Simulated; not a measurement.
# Bi2O2Br2Pd5ZnSe, r2SCAN: a self-consistent calculation at fixed positions

Program: an electronic-structure code (development build), plane waves with its own PAW datasets. The cell is a stack of two films. It was generated, and needn't be a real material.

## Input

Lengths are in Å, energies in eV and positions fractional. Keys for the starting density, mixing and convergence are left out.

```yaml
crystal:
  lattice:
    - [3.953032, -0.02492, 0.092649]
    - [-0.02492, 3.972503, -0.039064]
    - [0.37613, -0.158589, 16.176797]
  atoms:
    - { symbol: Bi, position: [0.007894, 0.023683, 0.458605] }
    - { symbol: Bi, position: [0.436307, 0.541119, 0.321475] }
    - { symbol: O, position: [0.028739, 0.492896, 0.382314] }
    - { symbol: O, position: [0.548541, 0.023712, 0.368004] }
    - { symbol: Br, position: [0.986175, 0.026725, 0.206266] }
    - { symbol: Br, position: [0.488763, 0.555339, 0.054776] }
    - { symbol: Pd, position: [0.469285, 0.179703, 0.909101] }
    - { symbol: Pd, position: [0.993408, 0.723926, 0.916671] }
    - { symbol: Pd, position: [0.476036, 0.149554, 0.70682] }
    - { symbol: Pd, position: [0.005324, 0.784974, 0.7126] }
    - { symbol: Pd, position: [0.993724, 0.167578, 0.588098] }
    - { symbol: Zn, position: [0.452937, 0.668204, 0.582534] }
    - { symbol: Se, position: [0.030193, 0.165018, 0.805478] }
kpoints:
  mp_grid: { grid: [5, 5, 2], shift: [0.5, 0.0, 0.5] }
magnetization:
  spin_polarized: false
scf:
  occupations: { method: methfessel_paxton, width: 0.0161 }
  lower_state_search: "off"
hamiltonian:
  pseudopotentials: { kind: paw }
  xc: r2scan
basis:
  ecutwfc: 500
```

## Result

- Free energy: -75272.3850 eV per cell, -5790.1835 eV per atom (its zero depends on the PAW datasets)
- Energy extrapolated to zero smearing: -75272.3849 eV per cell
- Valence electrons: 174
- k-points at the start of the run: 25
- Spin: not polarised

Electrons near each atom are the smooth valence density's integral over a sphere (radii in Å: Bi 1.40, O 0.95, Br 1.40, Pd 1.40, Zn 1.40, Se 1.40). The spheres may overlap, only waves up to 11 Å⁻¹ are summed, and the values aren't ionic charges.

| Atom | Electrons |
|---|---|
| Bi 1 | 13.09 |
| Bi 2 | 13.13 |
| O 3 | 5.86 |
| O 4 | 5.72 |
| Br 5 | 6.03 |
| Br 6 | 5.92 |
| Pd 7 | 17.21 |
| Pd 8 | 17.14 |
| Pd 9 | 17.60 |
| Pd 10 | 17.82 |
| Pd 11 | 17.81 |
| Zn 12 | 11.16 |
| Se 13 | 15.67 |

Long-wave Fourier components of the smooth valence density, as its integral over the cell times exp(-iG·r), in electrons:

| h k l | d, Å | Re | Im |
|---|---|---|---|
| 0 0 1 | 16.161 | -19.1 | 48.4 |
| 0 0 2 | 8.081 | -9.50 | 19.7 |
| 0 0 3 | 5.387 | 17.9 | 13.2 |
| 0 0 4 | 4.040 | -16.6 | 12.6 |
| 0 1 0 | 3.972 | 24.1 | -10.2 |
| 1 0 0 | 3.950 | 18.4 | -12.9 |
| 1 0 1 | 3.878 | -3.23 | 18.8 |
| 0 1 -1 | 3.874 | -17.6 | -20.4 |
| 0 1 1 | 3.840 | 3.76 | 25.6 |
| 1 0 -1 | 3.796 | -11.4 | -15.3 |
| 1 0 2 | 3.615 | 3.79 | 5.20 |
| 0 1 -2 | 3.592 | -8.66 | 7.27 |
| 0 1 2 | 3.538 | -1.90 | 2.52 |
| 1 0 -2 | 3.485 | -1.35 | 0.73 |

This state isn't known to be the ground state.
